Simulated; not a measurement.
# Ce4Se3O4, r2SCAN: a self-consistent calculation at fixed positions

Program: an electronic-structure code (development build), plane waves with its own PAW datasets. The cell is strained, with displaced atoms. It was generated, and needn't be a real material.

## Input

Lengths are in Å, energies in eV and positions fractional. Keys for the starting density, mixing and convergence are left out.

```yaml
crystal:
  lattice:
    - [-8.538546, -0.2118, 0.166153]
    - [-0.100709, -3.979976, -0.069425]
    - [-0.07619, 2.101188, 6.626232]
  atoms:
    - { symbol: Ce, position: [0.995341, 0.013416, 0.998374] }
    - { symbol: Ce, position: [0.497773, 0.009081, 0.031475] }
    - { symbol: Ce, position: [0.76953, 0.666155, 0.363992] }
    - { symbol: Ce, position: [0.238372, 0.689472, 0.367999] }
    - { symbol: Se, position: [0.641691, 0.356369, 0.710625] }
    - { symbol: Se, position: [0.350416, 0.361995, 0.712484] }
    - { symbol: Se, position: [0.995687, 0.325827, 0.617533] }
    - { symbol: O, position: [0.754323, 0.079286, 0.171792] }
    - { symbol: O, position: [0.251337, 0.072676, 0.183502] }
    - { symbol: O, position: [0.994108, 0.595147, 0.167716] }
    - { symbol: O, position: [0.492215, 0.625479, 0.240898] }
kpoints:
  mp_grid: { grid: [2, 5, 3], shift: [0.0, 0.0, 0.0] }
magnetization:
  spin_polarized: false
scf:
  occupations: { method: fermi_dirac }
  lower_state_search: standard
hamiltonian:
  pseudopotentials: { kind: paw }
  xc: r2scan
basis:
  ecutwfc: 500
```

## Result

- Free energy: -45088.9119 eV per cell, -4098.9920 eV per atom (its zero depends on the PAW datasets)
- Energy extrapolated to zero smearing: -45088.4466 eV per cell
- Valence electrons: 120
- k-points at the start of the run: 16
- Spin: not polarised

Electrons near each atom are the smooth valence density's integral over a sphere (radii in Å: Ce 1.40, Se 1.40, O 0.95). The spheres may overlap, only waves up to 11 Å⁻¹ are summed, and the values aren't ionic charges.

| Atom | Electrons |
|---|---|
| Ce 1 | 9.35 |
| Ce 2 | 9.33 |
| Ce 3 | 9.33 |
| Ce 4 | 9.34 |
| Se 5 | 15.09 |
| Se 6 | 15.07 |
| Se 7 | 15.09 |
| O 8 | 5.74 |
| O 9 | 5.74 |
| O 10 | 5.77 |
| O 11 | 5.70 |

Long-wave Fourier components of the smooth valence density, as its integral over the cell times exp(-iG·r), in electrons:

| h k l | d, Å | Re | Im |
|---|---|---|---|
| 1 0 0 | 8.525 | -1.19 | -0.02 |
| 0 0 1 | 6.585 | -3.59 | 1.46 |
| 1 0 1 | 5.315 | -4.80 | -5.52 |
| 1 0 -1 | 5.113 | -4.71 | 6.39 |
| 2 0 0 | 4.263 | 6.62 | 3.00 |
| 0 1 -1 | 3.843 | -10.6 | 21.1 |
| 0 1 0 | 3.768 | -13.1 | -18.1 |
| 2 0 1 | 3.645 | 12.1 | 9.73 |
| 1 1 -1 | 3.554 | 5.40 | -0.22 |
| 1 1 0 | 3.525 | 3.53 | 0.24 |
| 2 0 -1 | 3.515 | 8.48 | -8.87 |
| 1 -1 1 | 3.455 | 3.80 | 2.27 |
| 1 -1 0 | 3.372 | 1.77 | -0.97 |
| 0 0 2 | 3.292 | -23.5 | -25.9 |

This state isn't known to be the ground state.
